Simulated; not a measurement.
# Si2O4, a composed functional: a self-consistent calculation at fixed positions

Program: an electronic-structure code (development build), plane waves with its own PAW datasets. The cell matches entry 9012691 of the Crystallography Open Database, at 1.021 times its volume per atom.

## Input

Lengths are in Å, energies in eV and positions fractional. Keys for the starting density, mixing and convergence are left out.

```yaml
crystal:
  lattice:
    - [4.20682414, 0.0, 0.0]
    - [0.0, 4.20682414, 0.0]
    - [0.0, 0.0, 2.68433911]
  atoms:
    - { symbol: Si, position: [0.0, 0.0, 0.0] }
    - { symbol: Si, position: [0.5, 0.5, 0.5] }
    - { symbol: O, position: [0.30608, 0.30608, 0.0] }
    - { symbol: O, position: [0.19392, 0.80608, 0.5] }
    - { symbol: O, position: [0.69392, 0.69392, 0.0] }
    - { symbol: O, position: [0.80608, 0.19392, 0.5] }
kpoints:
  mp_grid: { grid: [4, 4, 7], shift: [0.5, 0.5, 0.5] }
magnetization:
  spin_polarized: false
scf:
  occupations: { method: methfessel_paxton, width: 0.037 }
  lower_state_search: "off"
hamiltonian:
  pseudopotentials: { kind: paw }
  xc: { exchange: { slater: 0.77, pbe: 0.23 }, correlation: pbe }
basis:
  ecutwfc: 420
```

## Result

- Free energy: -3423.3686 eV per cell, -570.5614 eV per atom (its zero depends on the PAW datasets)
- Energy extrapolated to zero smearing: -3423.3686 eV per cell
- Valence electrons: 32
- k-points at the start of the run: 12
- Spin: not polarised

Electrons near each atom are the smooth valence density's integral over a sphere (radii in Å: Si 1.40, O 0.95). The spheres may overlap, only waves up to 11 Å⁻¹ are summed, and the values aren't ionic charges.

| Atom | Electrons |
|---|---|
| Si 1 | 6.36 |
| Si 2 | 6.36 |
| O 3 | 5.92 |
| O 4 | 5.92 |
| O 5 | 5.92 |
| O 6 | 5.92 |

Long-wave Fourier components of the smooth valence density, as its integral over the cell times exp(-iG·r), in electrons:

| h k l | d, Å | Re | Im |
|---|---|---|---|
| 1 1 0 | 2.975 | 3.82 | 0.00 |
| 1 -1 0 | 2.975 | 3.82 | 0.00 |
| 0 1 1 | 2.263 | -4.39 | 0.00 |
| 0 1 -1 | 2.263 | -4.39 | 0.00 |
| 1 0 1 | 2.263 | -4.39 | 0.00 |
| 1 0 -1 | 2.263 | -4.39 | 0.00 |
| 0 2 0 | 2.103 | -9.47 | 0.00 |
| 2 0 0 | 2.103 | -9.47 | 0.00 |
| 1 1 1 | 1.993 | -10.7 | 0.00 |
| 1 1 -1 | 1.993 | -10.7 | 0.00 |
| 1 -1 1 | 1.993 | 10.7 | 0.00 |
| 1 -1 -1 | 1.993 | 10.7 | 0.00 |
| 1 2 0 | 1.881 | 6.83 | 0.00 |
| 1 -2 0 | 1.881 | -6.83 | 0.00 |

This state isn't known to be the ground state.
